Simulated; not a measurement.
# Zn2S2, r2SCAN: a self-consistent calculation at fixed positions

Program: an electronic-structure code (development build), plane waves with its own PAW datasets. The cell is strained, with displaced atoms. It was generated, and needn't be a real material.

## Input

Lengths are in Å, energies in eV and positions fractional. Keys for the starting density, mixing and convergence are left out.

```yaml
crystal:
  lattice:
    - [-2.683448, -0.00342, 2.68949]
    - [2.692174, -0.004541, 2.698217]
    - [-0.001121, 5.37243, -0.007961]
  atoms:
    - { symbol: Zn, position: [0.071869, 0.97859, 0.998628] }
    - { symbol: Zn, position: [0.515532, 0.507718, 0.495891] }
    - { symbol: S, position: [0.029706, 0.481079, 0.266605] }
    - { symbol: S, position: [0.495499, 0.995695, 0.734799] }
kpoints:
  mp_grid: { grid: [5, 5, 4], shift: [0.0, 0.0, 0.0] }
magnetization:
  spin_polarized: false
scf:
  occupations: { method: fermi_dirac, width: 0.1136 }
  lower_state_search: "off"
hamiltonian:
  pseudopotentials: { kind: paw }
  xc: r2scan
basis:
  ecutwfc: 500
```

## Result

- Free energy: -8466.5594 eV per cell, -2116.6398 eV per atom (its zero depends on the PAW datasets)
- Energy extrapolated to zero smearing: -8466.5594 eV per cell
- Valence electrons: 36
- k-points at the start of the run: 51
- Spin: not polarised

Electrons near each atom are the smooth valence density's integral over a sphere (radii in Å: Zn 1.40, S 1.32). The spheres may overlap, only waves up to 11 Å⁻¹ are summed, and the values aren't ionic charges.

| Atom | Electrons |
|---|---|
| Zn 1 | 11.41 |
| Zn 2 | 11.63 |
| S 3 | 5.51 |
| S 4 | 5.55 |

Long-wave Fourier components of the smooth valence density, as its integral over the cell times exp(-iG·r), in electrons:

| h k l | d, Å | Re | Im |
|---|---|---|---|
| 0 0 1 | 5.372 | -0.94 | -0.16 |
| 0 1 0 | 3.812 | -0.05 | 1.38 |
| 1 0 0 | 3.799 | -0.96 | -3.98 |
| 0 1 -1 | 3.112 | 17.5 | -5.17 |
| 0 1 1 | 3.105 | 16.6 | 6.66 |
| 1 0 -1 | 3.105 | 16.6 | 0.80 |
| 1 0 1 | 3.099 | 15.8 | -9.76 |
| 1 1 0 | 2.694 | 11.1 | -3.61 |
| 1 -1 0 | 2.688 | 10.3 | -4.14 |
| 0 0 2 | 2.686 | 11.6 | 0.59 |
| 1 1 -1 | 2.411 | -0.20 | -1.11 |
| 1 1 1 | 2.405 | 0.25 | -1.38 |
| 1 -1 1 | 2.404 | -0.40 | -4.00 |
| 1 -1 -1 | 2.403 | -1.44 | -3.56 |

This state isn't known to be the ground state.
